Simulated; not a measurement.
# Cr2C3, r2SCAN +U with spin-orbit coupling: a self-consistent calculation at fixed positions

Program: an electronic-structure code (development build), plane waves with its own PAW datasets. The cell is a known structure type with other elements put in, at an estimated volume. It was generated, and needn't be a real material.

## Input

Lengths are in Å, energies in eV and positions fractional. Keys for the starting density, mixing and convergence are left out.

```yaml
crystal:
  lattice:
    - [2.305144, 2.242637, 0.0]
    - [2.305144, -2.242637, 0.0]
    - [-1.17101, 0.0, -4.612465]
  atoms:
    - { symbol: Cr, position: [0.8087, 0.8087, 0.2011], spin: 3, spin_axis: [0.71676, 0.69732, 0.0] }
    - { symbol: Cr, position: [0.1913, 0.1913, 0.7989], spin: 3, spin_axis: [0.71676, 0.69732, 0.0] }
    - { symbol: C, position: [0.2989, 0.2989, 0.2615] }
    - { symbol: C, position: [0.7011, 0.7011, 0.7385] }
    - { symbol: C, position: [0.5, 0.5, 0.5] }
kpoints:
  mp_grid: { grid: [6, 6, 4], shift: [0.5, 0.5, 0.5] }
magnetization:
  noncollinear: true
  spin_orbit: true
scf:
  occupations: { method: fermi_dirac }
hamiltonian:
  pseudopotentials: { kind: paw_fr }
  xc: r2scan
  hubbard:
    projectors: all-electron-ortho-atomic
    sites: [{ species: Cr, l: d, u: 7.4, j: 0.66 }]
basis:
  ecutwfc: 500
```

## Result

- Free energy: -7509.7713 eV per cell, -1501.9543 eV per atom (its zero depends on the PAW datasets)
- Energy extrapolated to zero smearing: -7509.7613 eV per cell
- Valence electrons: 40
- k-points at the start of the run: 72
- Spin: spinor wavefunctions
- Total spin moment of the cell: about (5.7, 5.6, 0.0) μB

Electrons near each atom are the smooth valence density's integral over a sphere (radii in Å: Cr 1.40, C 1.06). The spheres may overlap, only waves up to 11 Å⁻¹ are summed, and the values aren't ionic charges. The spin moments are the program's own, under a smooth weight round each atom that overlaps its neighbours', so an atom can show some of a neighbour's spin and they needn't add up to the total.

| Atom | Electrons | Spin moment (x, y, z), μB |
|---|---|---|
| Cr 1 | 13.51 | 2.60, 2.53, 0.00 |
| Cr 2 | 13.51 | 2.60, 2.53, 0.00 |
| C 3 | 4.48 | 0.07, 0.07, 0.00 |
| C 4 | 4.48 | 0.07, 0.07, 0.00 |
| C 5 | 4.99 | 0.14, 0.13, 0.00 |

Eigenvalues of the Hubbard occupation matrices (spin and orbital together):

- Cr 1 3d: 0.03 0.03 0.03 0.09 0.10 0.77 0.82 0.97 0.98 0.99
- Cr 2 3d: 0.03 0.03 0.03 0.09 0.10 0.77 0.82 0.97 0.98 0.99

Long-wave Fourier components of the smooth valence density, as its integral over the cell times exp(-iG·r), in electrons:

| h k l | d, Å | Re | Im |
|---|---|---|---|
| 0 0 1 | 4.612 | 3.46 | 0.00 |
| 0 1 0 | 3.166 | 3.09 | 0.00 |
| 1 0 0 | 3.166 | 3.09 | 0.00 |
| 0 1 -1 | 2.852 | -7.57 | 0.00 |
| 1 0 -1 | 2.852 | -7.57 | 0.00 |
| 0 1 1 | 2.421 | 14.5 | 0.00 |
| 1 0 1 | 2.421 | 14.5 | 0.00 |
| 0 0 2 | 2.306 | -14.5 | 0.00 |
| 1 -1 0 | 2.243 | 19.9 | 0.00 |
| 1 1 -1 | 2.239 | -16.3 | 0.00 |
| 1 1 0 | 2.234 | -12.3 | 0.00 |
| 0 1 -2 | 2.041 | -12.4 | 0.00 |
| 1 0 -2 | 2.041 | -12.4 | 0.00 |
| 1 -1 1 | 2.017 | 2.67 | 0.00 |

This state isn't known to be the ground state.
